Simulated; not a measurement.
# Ce2H2Ge2Co2, PBE: a self-consistent calculation at fixed positions

Program: an electronic-structure code (development build), plane waves with its own PAW datasets. The cell matches entry 1533358 of the Crystallography Open Database, at 1.020 times its volume per atom.

## Input

Lengths are in Å, energies in eV and positions fractional. Keys for the starting density, mixing and convergence are left out.

```yaml
crystal:
  lattice:
    - [4.067079, 0.0, 0.0]
    - [0.0, 4.067079, 0.0]
    - [0.0, 0.0, 7.786846]
  atoms:
    - { symbol: Ce, position: [0.25, 0.25, 0.6709] }
    - { symbol: Ce, position: [0.75, 0.75, 0.3291] }
    - { symbol: H, position: [0.25, 0.75, 0.5] }
    - { symbol: H, position: [0.75, 0.25, 0.5] }
    - { symbol: Ge, position: [0.25, 0.25, 0.1643] }
    - { symbol: Ge, position: [0.75, 0.75, 0.8357] }
    - { symbol: Co, position: [0.75, 0.25, 0.0] }
    - { symbol: Co, position: [0.25, 0.75, 0.0] }
kpoints:
  mp_grid: { grid: [5, 5, 3], shift: [0.0, 0.0, 0.5] }
magnetization:
  spin_polarized: false
scf:
  occupations: { method: fermi_dirac }
  lower_state_search: "off"
hamiltonian:
  pseudopotentials: { kind: paw }
  xc: pbe
basis:
  ecutwfc: 420
```

## Result

- Free energy: -32030.0570 eV per cell, -4003.7571 eV per atom (its zero depends on the PAW datasets)
- Energy extrapolated to zero smearing: -32029.8283 eV per cell
- Valence electrons: 88
- k-points at the start of the run: 12
- Spin: not polarised

Electrons near each atom are the smooth valence density's integral over a sphere (radii in Å: Ce 1.40, H 0.66, Ge 1.40, Co 1.39). The spheres may overlap, only waves up to 11 Å⁻¹ are summed, and the values aren't ionic charges.

| Atom | Electrons |
|---|---|
| Ce 1 | 9.29 |
| Ce 2 | 9.29 |
| H 3 | 0.66 |
| H 4 | 0.66 |
| Ge 5 | 13.19 |
| Ge 6 | 13.19 |
| Co 7 | 16.72 |
| Co 8 | 16.72 |

Long-wave Fourier components of the smooth valence density, as its integral over the cell times exp(-iG·r), in electrons:

| h k l | d, Å | Re | Im |
|---|---|---|---|
| 0 0 1 | 7.787 | 34.2 | 0.00 |
| 0 0 2 | 3.893 | 12.1 | 0.00 |
| 0 1 1 | 3.605 | -7.83 | 0.00 |
| 0 1 -1 | 3.605 | 7.83 | 0.00 |
| 1 0 1 | 3.605 | -7.83 | 0.00 |
| 1 0 -1 | 3.605 | 7.83 | 0.00 |
| 1 1 0 | 2.876 | -1.17 | 0.00 |
| 1 -1 0 | 2.876 | 1.17 | 0.00 |
| 0 1 2 | 2.812 | -23.1 | 0.00 |
| 0 1 -2 | 2.812 | 23.1 | 0.00 |
| 1 0 2 | 2.812 | -23.1 | 0.00 |
| 1 0 -2 | 2.812 | 23.1 | 0.00 |
| 1 1 1 | 2.698 | 16.7 | 0.00 |
| 1 1 -1 | 2.698 | 16.7 | 0.00 |

This state isn't known to be the ground state.
